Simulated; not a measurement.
# Sn2LaNi2, r2SCANh: a self-consistent calculation at fixed positions

Program: an electronic-structure code (development build), plane waves with its own PAW datasets. The cell matches entry 1539400 of the Crystallography Open Database, at 0.979 times its volume per atom.

## Input

Lengths are in Å, energies in eV and positions fractional. Keys for the starting density, mixing and convergence are left out.

```yaml
crystal:
  lattice:
    - [0.0, 4.42962, 0.0]
    - [4.42962, 0.0, 0.0]
    - [2.21481, 2.21481, -5.05916]
  atoms:
    - { symbol: Sn, position: [0.375, 0.375, 0.25] }
    - { symbol: Sn, position: [0.625, 0.625, 0.75] }
    - { symbol: La, position: [0.0, 0.0, 0.0] }
    - { symbol: Ni, position: [0.75, 0.25, 0.5] }
    - { symbol: Ni, position: [0.25, 0.75, 0.5] }
kpoints:
  mp_grid: { grid: [3, 3, 2], shift: [0, 0, 0] }
magnetization:
  spin_polarized: false
scf:
  occupations: { method: fermi_dirac }
hamiltonian:
  pseudopotentials: { kind: paw }
  xc: r2scanh
basis:
  ecutwfc: 500
```

## Result

The hybrid ran on the mesh above. Its free energy and density were then corrected to a 5×5×4 mesh, by adding the change that an r2SCAN run showed between the two meshes.

- Free energy: -30032.1356 eV per cell, -6006.4271 eV per atom (its zero depends on the PAW datasets)
- Valence electrons: 75
- k-points at the start of the run: 8
- Spin: not polarised

Electrons near each atom are the smooth valence density's integral over a sphere (radii in Å: Sn 1.40, La 1.40, Ni 1.38). The spheres may overlap, only waves up to 11 Å⁻¹ are summed, and the values aren't ionic charges.

| Atom | Electrons |
|---|---|
| Sn 1 | 12.60 |
| Sn 2 | 12.60 |
| La 3 | 8.16 |
| Ni 4 | 17.75 |
| Ni 5 | 17.75 |

Long-wave Fourier components of the smooth valence density, as the integral over the cell of the density times exp(-iG·r), in electrons:

| h k l | d, Å | Re | Im |
|---|---|---|---|
| 0 0 1 | 5.059 | -25.1 | 0.00 |
| 0 1 0 | 4.058 | -8.36 | 0.00 |
| 0 1 1 | 4.058 | -8.35 | 0.00 |
| 1 0 0 | 4.058 | -8.36 | 0.00 |
| 1 0 1 | 4.058 | -8.35 | 0.00 |
| 1 1 1 | 3.132 | -6.84 | 0.00 |
| 1 -1 0 | 3.132 | -6.85 | 0.00 |
| 0 1 2 | 2.683 | 13.6 | 0.00 |
| 0 1 -1 | 2.683 | 13.6 | 0.00 |
| 1 0 2 | 2.683 | 13.6 | 0.00 |
| 1 0 -1 | 2.683 | 13.6 | 0.00 |
| 1 1 0 | 2.663 | 28.8 | 0.00 |
| 1 1 2 | 2.663 | 28.8 | 0.00 |
| 1 -1 1 | 2.663 | 28.8 | 0.00 |

This state isn't known to be the ground state. Spin polarisation was switched off, and a magnetic state may lie much lower.
